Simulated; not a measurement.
# Rb2Pa2F12, r2SCAN: a self-consistent calculation at fixed positions

Program: an electronic-structure code (development build), plane waves with its own PAW datasets. The cell matches entry 1008938 of the Crystallography Open Database, at 1.030 times its volume per atom.

## Input

Lengths are in Å, energies in eV and positions fractional. Keys for the starting density, mixing and convergence are left out.

```yaml
crystal:
  lattice:
    - [4.06406, 6.07213, 0.0]
    - [4.06406, -6.07213, 0.0]
    - [0.0, 0.0, -5.918926]
  atoms:
    - { symbol: Rb, position: [0.25, 0.75, 0.5468] }
    - { symbol: Rb, position: [0.75, 0.25, 0.4532] }
    - { symbol: Pa, position: [0.5, 0.0, 0.0] }
    - { symbol: Pa, position: [0.0, 0.5, 0.0] }
    - { symbol: F, position: [0.4294, 0.5706, 0.8541] }
    - { symbol: F, position: [0.0706, 0.9294, 0.8541] }
    - { symbol: F, position: [0.5706, 0.4294, 0.1459] }
    - { symbol: F, position: [0.9294, 0.0706, 0.1459] }
    - { symbol: F, position: [0.6855, 0.9263, 0.7524] }
    - { symbol: F, position: [0.8145, 0.5737, 0.7524] }
    - { symbol: F, position: [0.9263, 0.6855, 0.2476] }
    - { symbol: F, position: [0.5737, 0.8145, 0.2476] }
    - { symbol: F, position: [0.3145, 0.0737, 0.2476] }
    - { symbol: F, position: [0.1855, 0.4263, 0.2476] }
    - { symbol: F, position: [0.0737, 0.3145, 0.7524] }
    - { symbol: F, position: [0.4263, 0.1855, 0.7524] }
kpoints:
  mp_grid: { grid: [3, 3, 3], shift: [0.5, 0.5, 0.5] }
magnetization:
  spin_polarized: false
scf:
  occupations: { method: cold, width: 0.0885 }
  lower_state_search: "off"
hamiltonian:
  pseudopotentials: { kind: paw }
  xc: r2scan
basis:
  ecutwfc: 500
```

## Result

- Free energy: -43597.1673 eV per cell, -2724.8230 eV per atom (its zero depends on the PAW datasets)
- Energy extrapolated to zero smearing: -43597.1673 eV per cell
- Valence electrons: 128
- k-points at the start of the run: 8
- Spin: not polarised

Electrons near each atom are the smooth valence density's integral over a sphere (radii in Å: Rb 1.40, Pa 1.40, F 0.96). The spheres may overlap, only waves up to 11 Å⁻¹ are summed, and the values aren't ionic charges.

| Atom | Electrons |
|---|---|
| Rb 1 | 7.49 |
| Rb 2 | 7.49 |
| Pa 3 | 9.52 |
| Pa 4 | 9.52 |
| F 5 | 6.56 |
| F 6 | 6.56 |
| F 7 | 6.56 |
| F 8 | 6.56 |
| F 9 | 6.65 |
| F 10 | 6.65 |
| F 11 | 6.65 |
| F 12 | 6.65 |
| F 13 | 6.65 |
| F 14 | 6.65 |
| F 15 | 6.65 |
| F 16 | 6.65 |

Long-wave Fourier components of the smooth valence density, as the integral over the cell of the density times exp(-iG·r), in electrons:

| h k l | d, Å | Re | Im |
|---|---|---|---|
| 1 -1 0 | 6.072 | -12.2 | 0.00 |
| 0 0 1 | 5.919 | 22.2 | 0.00 |
| 0 1 1 | 4.452 | -0.33 | 0.00 |
| 0 1 -1 | 4.452 | 0.33 | 0.00 |
| 1 0 1 | 4.452 | 0.33 | 0.00 |
| 1 0 -1 | 4.452 | -0.33 | 0.00 |
| 1 -1 1 | 4.238 | 6.64 | 0.00 |
| 1 -1 -1 | 4.238 | 6.64 | 0.00 |
| 1 1 0 | 4.064 | -15.3 | 0.00 |
| 0 2 0 | 3.377 | 14.4 | 0.00 |
| 2 0 0 | 3.377 | 14.4 | 0.00 |
| 1 1 1 | 3.350 | -6.53 | 0.00 |
| 1 1 -1 | 3.350 | -6.53 | 0.00 |
| 1 -2 1 | 3.090 | 3.17 | 0.00 |

This state isn't known to be the ground state.
